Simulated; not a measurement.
# V2As4, r2SCAN: a self-consistent calculation at fixed positions

Program: an electronic-structure code (development build), plane waves with its own PAW datasets. The cell is a known structure type with other elements put in, at an estimated volume. It was generated, and needn't be a real material.

## Input

Lengths are in Å, energies in eV and positions fractional. Keys for the starting density, mixing and convergence are left out.

```yaml
crystal:
  lattice:
    - [5.672532, 0.0, 0.0]
    - [0.0, 6.468992, 0.0]
    - [0.0, 0.0, 3.078837]
  atoms:
    - { symbol: V, position: [0.0, 0.0, 0.0] }
    - { symbol: V, position: [0.5, 0.5, 0.5] }
    - { symbol: As, position: [0.1764, 0.3638, 0.0] }
    - { symbol: As, position: [0.8236, 0.6362, 0.0] }
    - { symbol: As, position: [0.6764, 0.1362, 0.5] }
    - { symbol: As, position: [0.3236, 0.8638, 0.5] }
kpoints:
  mp_grid: { grid: [3, 3, 6], shift: [0.0, 0.5, 0.0] }
magnetization:
  spin_polarized: false
scf:
  occupations: { method: fermi_dirac }
  lower_state_search: "off"
hamiltonian:
  pseudopotentials: { kind: paw }
  xc: r2scan
basis:
  ecutwfc: 500
```

## Result

- Free energy: -25293.2377 eV per cell, -4215.5396 eV per atom (its zero depends on the PAW datasets)
- Energy extrapolated to zero smearing: -25293.1057 eV per cell
- Valence electrons: 86
- k-points at the start of the run: 16
- Spin: not polarised

Electrons near each atom are the smooth valence density's integral over a sphere (radii in Å: V 1.40, As 1.40). The spheres may overlap, only waves up to 11 Å⁻¹ are summed, and the values aren't ionic charges.

| Atom | Electrons |
|---|---|
| V 1 | 12.21 |
| V 2 | 12.21 |
| As 3 | 14.09 |
| As 4 | 14.09 |
| As 5 | 14.09 |
| As 6 | 14.09 |

Long-wave Fourier components of the smooth valence density, as its integral over the cell times exp(-iG·r), in electrons:

| h k l | d, Å | Re | Im |
|---|---|---|---|
| 1 1 0 | 4.265 | 6.27 | 0.00 |
| 1 -1 0 | 4.265 | 6.27 | 0.00 |
| 0 2 0 | 3.235 | 11.6 | 0.00 |
| 2 0 0 | 2.836 | -7.52 | 0.00 |
| 1 2 0 | 2.810 | 34.1 | 0.00 |
| 1 -2 0 | 2.810 | -34.1 | 0.00 |
| 0 1 1 | 2.780 | -9.33 | 0.00 |
| 0 1 -1 | 2.780 | -9.33 | 0.00 |
| 1 0 1 | 2.706 | 32.0 | 0.00 |
| 1 0 -1 | 2.706 | 32.0 | 0.00 |
| 2 1 0 | 2.598 | -21.8 | 0.00 |
| 2 -1 0 | 2.598 | 21.8 | 0.00 |
| 1 1 1 | 2.496 | -23.6 | 0.00 |
| 1 1 -1 | 2.496 | -23.6 | 0.00 |

This state isn't known to be the ground state.
